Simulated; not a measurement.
# Ni4Th2, a composed functional: a self-consistent calculation at fixed positions

Program: an electronic-structure code (development build), plane waves with its own PAW datasets. The cell is a known structure type with other elements put in, at an estimated volume. It was generated, and needn't be a real material.

## Input

Lengths are in Å, energies in eV and positions fractional. Keys for the starting density, mixing and convergence are left out.

```yaml
crystal:
  lattice:
    - [0.0, 3.725553, 3.725553]
    - [3.725553, 0.0, 3.725553]
    - [3.725553, 3.725553, 0.0]
  atoms:
    - { symbol: Ni, position: [0.625, 0.625, 0.625] }
    - { symbol: Ni, position: [0.125, 0.625, 0.625] }
    - { symbol: Ni, position: [0.625, 0.625, 0.125] }
    - { symbol: Ni, position: [0.625, 0.125, 0.625] }
    - { symbol: Th, position: [0.0, 0.0, 0.0] }
    - { symbol: Th, position: [0.25, 0.25, 0.25] }
kpoints:
  mp_grid: { grid: [4, 4, 4], shift: [0.0, 0.0, 0.0] }
magnetization:
  spin_polarized: false
scf:
  occupations: { method: fermi_dirac }
  lower_state_search: "off"
hamiltonian:
  pseudopotentials: { kind: paw }
  xc: { exchange: { b88: 0.17, pbe: 0.83 }, correlation: pbesol }
basis:
  ecutwfc: 420
```

## Result

- Free energy: -49907.2660 eV per cell, -8317.8777 eV per atom (its zero depends on the PAW datasets)
- Energy extrapolated to zero smearing: -49907.1596 eV per cell
- Valence electrons: 96
- k-points at the start of the run: 8
- Spin: not polarised

Electrons near each atom are the smooth valence density's integral over a sphere (radii in Å: Ni 1.38, Th 1.40). The spheres may overlap, only waves up to 11 Å⁻¹ are summed, and the values aren't ionic charges.

| Atom | Electrons |
|---|---|
| Ni 1 | 17.60 |
| Ni 2 | 17.60 |
| Ni 3 | 17.60 |
| Ni 4 | 17.60 |
| Th 5 | 8.76 |
| Th 6 | 8.76 |

Long-wave Fourier components of the smooth valence density, as the integral over the cell of the density times exp(-iG·r), in electrons:

| h k l | d, Å | Re | Im |
|---|---|---|---|
| 0 1 0 | 4.302 | -15.4 | 15.4 |
| 1 0 0 | 4.302 | -15.4 | 15.4 |
| 0 0 1 | 4.302 | -15.4 | 15.4 |
| 1 1 1 | 4.302 | -15.4 | -15.4 |
| 1 -1 0 | 2.634 | 5.56 | 0.00 |
| 0 1 -1 | 2.634 | 5.56 | 0.00 |
| 1 0 -1 | 2.634 | 5.56 | 0.00 |
| 1 2 1 | 2.634 | 5.56 | 0.00 |
| 2 1 1 | 2.634 | 5.56 | 0.00 |
| 1 1 2 | 2.634 | 5.56 | 0.00 |
| 0 2 1 | 2.247 | 17.9 | 17.9 |
| 1 1 -1 | 2.247 | 17.9 | -17.9 |
| 1 2 0 | 2.247 | 17.9 | 17.9 |
| 1 -1 1 | 2.247 | 17.9 | -17.9 |

This state isn't known to be the ground state. Spin polarisation was switched off, and a magnetic state may lie much lower.
